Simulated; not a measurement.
# Cl6Gd2, PBE with on-site exact exchange: a self-consistent calculation at fixed positions

Program: an electronic-structure code (development build), plane waves with its own PAW datasets. The cell is a known structure type with other elements put in, at an estimated volume. It was generated, and needn't be a real material.

## Input

Lengths are in Å, energies in eV and positions fractional. Keys for the starting density, mixing and convergence are left out.

```yaml
crystal:
  lattice:
    - [3.46882677, 6.00802228, 0.0]
    - [3.46882677, -6.00802228, 0.0]
    - [2.31120644, 0.0, -6.14886]
  symmetry: { detect: false, time_reversal: true }
  atoms:
    - { symbol: Cl, position: [0.21, 0.21, 0.79] }
    - { symbol: Cl, position: [0.79, 0.79, 0.21] }
    - { symbol: Cl, position: [0.417, 0.083, 0.25] }
    - { symbol: Cl, position: [0.917, 0.583, 0.75] }
    - { symbol: Cl, position: [0.583, 0.917, 0.75] }
    - { symbol: Cl, position: [0.083, 0.417, 0.25] }
    - { symbol: Gd, position: [0.167, 0.833, 0.0], spin: 7.0 }
    - { symbol: Gd, position: [0.833, 0.167, 0.0], spin: 7.0 }
kpoints:
  mp_grid: { grid: [3, 3, 3], shift: [0.5, 0.5, 0.0] }
magnetization:
  spin_polarized: true
scf:
  occupations: { method: cold, width: 0.0107 }
  lower_state_search: standard
hamiltonian:
  pseudopotentials: { kind: paw }
  xc: pbe
  hubbard:
    projectors: all-electron-ortho-atomic
    sites: [{ species: Gd, l: f, exx: { coeff: 0.17 } }]
basis:
  ecutwfc: 420
```

## Result

- Free energy: -25141.2850 eV per cell, -3142.6606 eV per atom (its zero depends on the PAW datasets)
- Energy extrapolated to zero smearing: -25141.2850 eV per cell
- Valence electrons: 78
- k-points at the start of the run: 14
- Spin: collinear
- Total spin moment of the cell: about 0.0 μB

Electrons near each atom are the smooth valence density's integral over a sphere (radii in Å: Cl 1.28, Gd 1.40). The spheres may overlap, only waves up to 11 Å⁻¹ are summed, and the values aren't ionic charges. The spin moments are the program's own, from other spheres that don't overlap.

| Atom | Electrons | Spin moment, μB |
|---|---|---|
| Cl 1 | 6.29 | 0.00 |
| Cl 2 | 6.29 | 0.00 |
| Cl 3 | 6.21 | 0.00 |
| Cl 4 | 6.21 | 0.00 |
| Cl 5 | 6.21 | 0.00 |
| Cl 6 | 6.21 | 0.00 |
| Gd 7 | 15.61 | 6.92 |
| Gd 8 | 15.61 | -6.92 |

Long-wave Fourier components of the smooth valence density, as the integral over the cell of the density times exp(-iG·r), in electrons:

| h k l | d, Å | Re | Im |
|---|---|---|---|
| 0 0 1 | 6.149 | 33.2 | 0.00 |
| 1 -1 0 | 6.008 | -15.2 | 0.00 |
| 0 1 0 | 5.713 | 17.6 | 0.00 |
| 1 0 0 | 5.713 | 17.6 | 0.00 |
| 0 1 1 | 5.034 | 14.0 | 0.00 |
| 1 0 1 | 5.034 | 14.0 | 0.00 |
| 1 -1 -1 | 4.297 | -10.6 | 0.00 |
| 1 -1 1 | 4.297 | -10.6 | 0.00 |
| 0 1 -1 | 3.659 | 13.1 | 0.00 |
| 1 0 -1 | 3.659 | 13.1 | 0.00 |
| 1 -2 0 | 3.409 | -20.7 | 0.00 |
| 2 -1 0 | 3.409 | -20.7 | 0.00 |
| 1 1 1 | 3.409 | 24.8 | 0.00 |
| 1 1 0 | 3.247 | -0.32 | 0.00 |

This state isn't known to be the ground state.
